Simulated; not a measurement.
# O6H6Y2, r2SCAN: a self-consistent calculation at fixed positions

Program: an electronic-structure code (development build), plane waves with its own PAW datasets. The cell is disordered. It was generated, and needn't be a real material.

## Input

Lengths are in Å, energies in eV and positions fractional. Keys for the starting density, mixing and convergence are left out.

```yaml
crystal:
  lattice:
    - [4.60186, 0.079123, 0.109436]
    - [0.387837, 5.310313, 0.273425]
    - [0.35314, 0.036537, 5.406893]
  atoms:
    - { symbol: O, position: [0.158818, 0.923524, 0.404006] }
    - { symbol: O, position: [0.9126, 0.710028, 0.558132] }
    - { symbol: O, position: [0.748966, 0.262161, 0.310223] }
    - { symbol: O, position: [0.569178, 0.756862, 0.423049] }
    - { symbol: O, position: [0.466065, 0.086116, 0.462242] }
    - { symbol: O, position: [0.199341, 0.747627, 0.752016] }
    - { symbol: H, position: [0.130755, 0.9347, 0.121315] }
    - { symbol: H, position: [0.824064, 0.984085, 0.398432] }
    - { symbol: H, position: [0.834174, 0.445842, 0.497721] }
    - { symbol: H, position: [0.736438, 0.603449, 0.087077] }
    - { symbol: H, position: [0.351214, 0.887637, 0.941137] }
    - { symbol: H, position: [0.530206, 0.773361, 0.762062] }
    - { symbol: "Y", position: [0.795444, 0.130668, 0.835479] }
    - { symbol: "Y", position: [0.237222, 0.484388, 0.184439] }
kpoints:
  mp_grid: { grid: [4, 4, 4], shift: [0.5, 0.0, 0.0] }
magnetization:
  spin_polarized: false
scf:
  occupations: { method: fermi_dirac }
  lower_state_search: "off"
hamiltonian:
  pseudopotentials: { kind: paw }
  xc: r2scan
basis:
  ecutwfc: 500
```

## Result

- Free energy: -11205.0676 eV per cell, -800.3620 eV per atom (its zero depends on the PAW datasets)
- Energy extrapolated to zero smearing: -11204.9823 eV per cell
- Valence electrons: 64
- k-points at the start of the run: 32
- Spin: not polarised

Electrons near each atom are the smooth valence density's integral over a sphere (radii in Å: O 0.95, H 0.66, Y 1.40). The spheres may overlap, only waves up to 11 Å⁻¹ are summed, and the values aren't ionic charges.

| Atom | Electrons |
|---|---|
| O 1 | 5.51 |
| O 2 | 5.48 |
| O 3 | 5.56 |
| O 4 | 5.46 |
| O 5 | 5.47 |
| O 6 | 5.51 |
| H 7 | 0.58 |
| H 8 | 0.48 |
| H 9 | 0.53 |
| H 10 | 0.59 |
| H 11 | 0.57 |
| H 12 | 0.49 |
| Y 13 | 8.64 |
| Y 14 | 8.62 |

Long-wave Fourier components of the smooth valence density, as its integral over the cell times exp(-iG·r), in electrons:

| h k l | d, Å | Re | Im |
|---|---|---|---|
| 0 0 1 | 5.389 | -13.3 | -5.49 |
| 0 1 0 | 5.301 | 6.09 | 5.84 |
| 1 0 0 | 4.569 | 1.62 | 0.46 |
| 0 1 1 | 3.888 | -11.6 | -1.71 |
| 0 1 -1 | 3.679 | -1.01 | -13.1 |
| 1 0 1 | 3.638 | -0.60 | 2.15 |
| 1 1 0 | 3.618 | 7.98 | 5.84 |
| 1 0 -1 | 3.349 | 5.94 | -6.48 |
| 1 -1 0 | 3.322 | -11.8 | 0.33 |
| 1 1 1 | 3.160 | 3.87 | 6.46 |
| 1 1 -1 | 2.869 | 8.11 | 0.25 |
| 1 -1 1 | 2.862 | 1.61 | 6.84 |
| 1 -1 -1 | 2.795 | -0.65 | 12.4 |
| 0 0 2 | 2.694 | -1.30 | 9.67 |

This state isn't known to be the ground state.
